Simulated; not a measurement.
# Li4O6C2, a composed functional: a self-consistent calculation at fixed positions

Program: an electronic-structure code (development build), plane waves with its own PAW datasets. The cell matches entry 2310703 of the Crystallography Open Database, at 0.983 times its volume per atom.

## Input

Lengths are in Å, energies in eV and positions fractional. Keys for the starting density, mixing and convergence are left out.

```yaml
crystal:
  lattice:
    - [4.170409, 2.485345, 0.0]
    - [4.170409, -2.485345, 0.0]
    - [2.560154, 0.0, -5.617734]
  atoms:
    - { symbol: Li, position: [0.653, 0.753, 0.16] }
    - { symbol: Li, position: [0.247, 0.347, 0.34] }
    - { symbol: Li, position: [0.347, 0.247, 0.84] }
    - { symbol: Li, position: [0.753, 0.653, 0.66] }
    - { symbol: O, position: [0.078, 0.212, 0.68] }
    - { symbol: O, position: [0.788, 0.922, 0.82] }
    - { symbol: O, position: [0.922, 0.788, 0.32] }
    - { symbol: O, position: [0.212, 0.078, 0.18] }
    - { symbol: C, position: [0.057, 0.943, 0.75] }
    - { symbol: C, position: [0.943, 0.057, 0.25] }
    - { symbol: O, position: [0.313, 0.687, 0.75] }
    - { symbol: O, position: [0.687, 0.313, 0.25] }
kpoints:
  mp_grid: { grid: [4, 4, 3], shift: [0.5, 0.5, 0.0] }
magnetization:
  spin_polarized: false
scf:
  occupations: { method: fermi_dirac, width: 0.016 }
  lower_state_search: "off"
hamiltonian:
  pseudopotentials: { kind: paw }
  xc: { exchange: { rpw86: 0.89, b88: 0.11 }, correlation: pbe }
basis:
  ecutwfc: 420
```

## Result

- Free energy: -4776.3881 eV per cell, -398.0323 eV per atom (its zero depends on the PAW datasets)
- Energy extrapolated to zero smearing: -4776.3881 eV per cell
- Valence electrons: 56
- k-points at the start of the run: 16
- Spin: not polarised

Electrons near each atom are the smooth valence density's integral over a sphere (radii in Å: Li 1.40, O 0.95, C 1.06). The spheres may overlap, only waves up to 11 Å⁻¹ are summed, and the values aren't ionic charges.

| Atom | Electrons |
|---|---|
| Li 1 | 3.60 |
| Li 2 | 3.60 |
| Li 3 | 3.60 |
| Li 4 | 3.60 |
| O 5 | 6.04 |
| O 6 | 6.04 |
| O 7 | 6.04 |
| O 8 | 6.04 |
| C 9 | 6.21 |
| C 10 | 6.21 |
| O 11 | 6.00 |
| O 12 | 6.00 |

Long-wave Fourier components of the smooth valence density, as its integral over the cell times exp(-iG·r), in electrons:

| h k l | d, Å | Re | Im |
|---|---|---|---|
| 0 1 0 | 4.158 | 10.1 | 0.00 |
| 1 0 0 | 4.158 | 10.1 | 0.00 |
| 1 1 0 | 3.795 | 2.98 | 0.00 |
| 0 1 1 | 3.778 | -1.75 | 0.00 |
| 1 0 1 | 3.778 | 1.75 | 0.00 |
| 0 1 -1 | 3.029 | 8.77 | 0.00 |
| 1 0 -1 | 3.029 | -8.77 | 0.00 |
| 1 1 2 | 2.906 | -24.4 | 0.00 |
| 0 0 2 | 2.809 | -26.5 | 0.00 |
| 0 1 2 | 2.620 | -8.41 | 0.00 |
| 1 0 2 | 2.620 | -8.41 | 0.00 |
| 1 -1 0 | 2.485 | 12.7 | 0.00 |
| 1 2 1 | 2.425 | -14.3 | 0.00 |
| 2 1 1 | 2.425 | 14.3 | 0.00 |

This state isn't known to be the ground state.
